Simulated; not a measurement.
# B2Fe2Ho, PBE +U: a self-consistent calculation at fixed positions

Program: an electronic-structure code (development build), plane waves with its own PAW datasets. The cell matches entry 1510689 of the Crystallography Open Database, at 1.022 times its volume per atom.

## Input

Lengths are in Å, energies in eV and positions fractional. Keys for the starting density, mixing and convergence are left out.

```yaml
crystal:
  lattice:
    - [-1.77660975, 1.77660975, 4.74753244]
    - [1.77660975, -1.77660975, 4.74753244]
    - [1.77660975, 1.77660975, -4.74753244]
  atoms:
    - { symbol: B, position: [0.375, 0.375, 0.0], spin: 0.0 }
    - { symbol: B, position: [0.625, 0.625, 0.0], spin: 0.0 }
    - { symbol: Fe, position: [0.75, 0.25, 0.5], spin: 4.0 }
    - { symbol: Fe, position: [0.25, 0.75, 0.5], spin: 4.0 }
    - { symbol: Ho, position: [0.0, 0.0, 0.0], spin: 4.0 }
kpoints:
  mp_grid: { grid: [5, 5, 7], shift: [0.5, 0.5, 0.5] }
magnetization:
  spin_polarized: true
scf:
  occupations: { method: gaussian, width: 0.0121 }
  lower_state_search: full
hamiltonian:
  pseudopotentials: { kind: paw }
  xc: pbe
  hubbard:
    projectors: all-electron-ortho-atomic
    sites:
      - { species: Fe, l: d, u_eff: 6.7 }
      - { species: Ho, l: f, u_eff: 5.0 }
basis:
  ecutwfc: 420
```

## Result

- Free energy: -20583.9468 eV per cell, -4116.7894 eV per atom (its zero depends on the PAW datasets)
- Energy extrapolated to zero smearing: -20583.9467 eV per cell
- Valence electrons: 59
- k-points at the start of the run: 88 (the crystal's symmetry wasn't imposed)
- Spin: collinear
- Total spin moment of the cell: about 0.6 μB

Electrons near each atom are the smooth valence density's integral over a sphere (radii in Å: B 1.15, Fe 1.40, Ho 1.40). The spheres may overlap, only waves up to 11 Å⁻¹ are summed, and the values aren't ionic charges. The spin moments are the program's own, from other spheres that don't overlap.

| Atom | Electrons | Spin moment, μB |
|---|---|---|
| B 1 | 2.87 | -0.19 |
| B 2 | 2.87 | -0.19 |
| Fe 3 | 16.22 | 2.52 |
| Fe 4 | 16.22 | 2.52 |
| Ho 5 | 18.92 | -4.11 |

Long-wave Fourier components of the smooth valence density, as its integral over the cell times exp(-iG·r), in electrons:

| h k l | d, Å | Re | Im |
|---|---|---|---|
| 1 1 -1 | 4.747 | -10.5 | 0.00 |
| 1 0 -1 | 3.328 | 12.0 | 0.00 |
| 0 1 0 | 3.328 | 12.1 | 0.00 |
| 0 1 -1 | 3.328 | 12.1 | 0.00 |
| 1 0 0 | 3.328 | 12.1 | 0.00 |
| 0 0 1 | 2.513 | -6.83 | 0.00 |
| 1 -1 0 | 2.513 | -6.81 | 0.00 |
| 2 2 -2 | 2.374 | 28.8 | 0.00 |
| 2 1 -2 | 2.363 | 12.2 | 0.00 |
| 1 2 -2 | 2.363 | 12.2 | 0.00 |
| 1 2 -1 | 2.363 | 12.3 | 0.00 |
| 2 1 -1 | 2.363 | 12.2 | 0.00 |
| 0 2 -1 | 2.221 | 28.8 | 0.00 |
| 1 1 -2 | 2.221 | 28.8 | 0.00 |

This state isn't known to be the ground state. An open f shell has many self-consistent states, and a run often ends in a higher one.
